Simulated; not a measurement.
# La4Bi4, BLYP: a self-consistent calculation at fixed positions

Program: an electronic-structure code (development build), plane waves with its own PAW datasets. The cell is a known structure type with other elements put in, at an estimated volume, with no exact symmetry. It was generated, and needn't be a real material.

## Input

Lengths are in Å, energies in eV and positions fractional. Keys for the starting density, mixing and convergence are left out.

```yaml
crystal:
  lattice:
    - [-3.26537422, 0.03907697, 3.2048819]
    - [3.2569931, -6.46193134, 3.11834783]
    - [3.53241369, 6.81550489, 3.55007433]
  atoms:
    - { symbol: La, position: [0.035412, 0.982755, 0.971062] }
    - { symbol: La, position: [0.961795, 0.494022, 0.513109] }
    - { symbol: La, position: [0.492934, 0.011494, 0.497022] }
    - { symbol: La, position: [0.537888, 0.49499, 0.991958] }
    - { symbol: Bi, position: [0.004635, 0.219537, 0.742701] }
    - { symbol: Bi, position: [0.017933, 0.719041, 0.243317] }
    - { symbol: Bi, position: [0.516067, 0.213944, 0.248074] }
    - { symbol: Bi, position: [0.55583, 0.735364, 0.74014] }
kpoints:
  mp_grid: { grid: [4, 3, 3], shift: [0.5, 0.5, 0.5] }
magnetization:
  spin_polarized: false
scf:
  occupations: { method: fermi_dirac, width: 0.1199 }
  lower_state_search: "off"
hamiltonian:
  pseudopotentials: { kind: paw }
  xc: blyp
basis:
  ecutwfc: 420
```

## Result

- Free energy: -74784.9670 eV per cell, -9348.1209 eV per atom (its zero depends on the PAW datasets)
- Energy extrapolated to zero smearing: -74784.9439 eV per cell
- Valence electrons: 104
- k-points at the start of the run: 18
- Spin: not polarised

Electrons near each atom are the smooth valence density's integral over a sphere (radii in Å: La 1.40, Bi 1.40). The spheres may overlap, only waves up to 11 Å⁻¹ are summed, and the values aren't ionic charges.

| Atom | Electrons |
|---|---|
| La 1 | 8.20 |
| La 2 | 8.21 |
| La 3 | 8.22 |
| La 4 | 8.17 |
| Bi 5 | 13.15 |
| Bi 6 | 13.06 |
| Bi 7 | 13.08 |
| Bi 8 | 13.17 |

Long-wave Fourier components of the smooth valence density, as its integral over the cell times exp(-iG·r), in electrons:

| h k l | d, Å | Re | Im |
|---|---|---|---|
| 0 0 1 | 8.007 | -0.87 | 2.65 |
| 0 1 0 | 7.457 | 1.68 | -0.02 |
| 0 1 -1 | 6.624 | -0.07 | 0.64 |
| 0 1 1 | 4.747 | -0.44 | 2.41 |
| 1 0 0 | 4.574 | 0.51 | 4.84 |
| 0 1 -2 | 4.124 | -2.43 | -3.25 |
| 0 0 2 | 4.003 | -18.1 | -1.39 |
| 1 0 -1 | 3.981 | 3.89 | -3.27 |
| 1 0 1 | 3.962 | -2.74 | 0.73 |
| 1 -1 0 | 3.944 | -0.14 | -5.53 |
| 0 2 -1 | 3.894 | 3.32 | 1.27 |
| 1 1 0 | 3.856 | -3.01 | -2.91 |
| 1 -1 1 | 3.796 | -16.0 | 10.5 |
| 1 1 -1 | 3.733 | -17.5 | -0.86 |

This state isn't known to be the ground state.
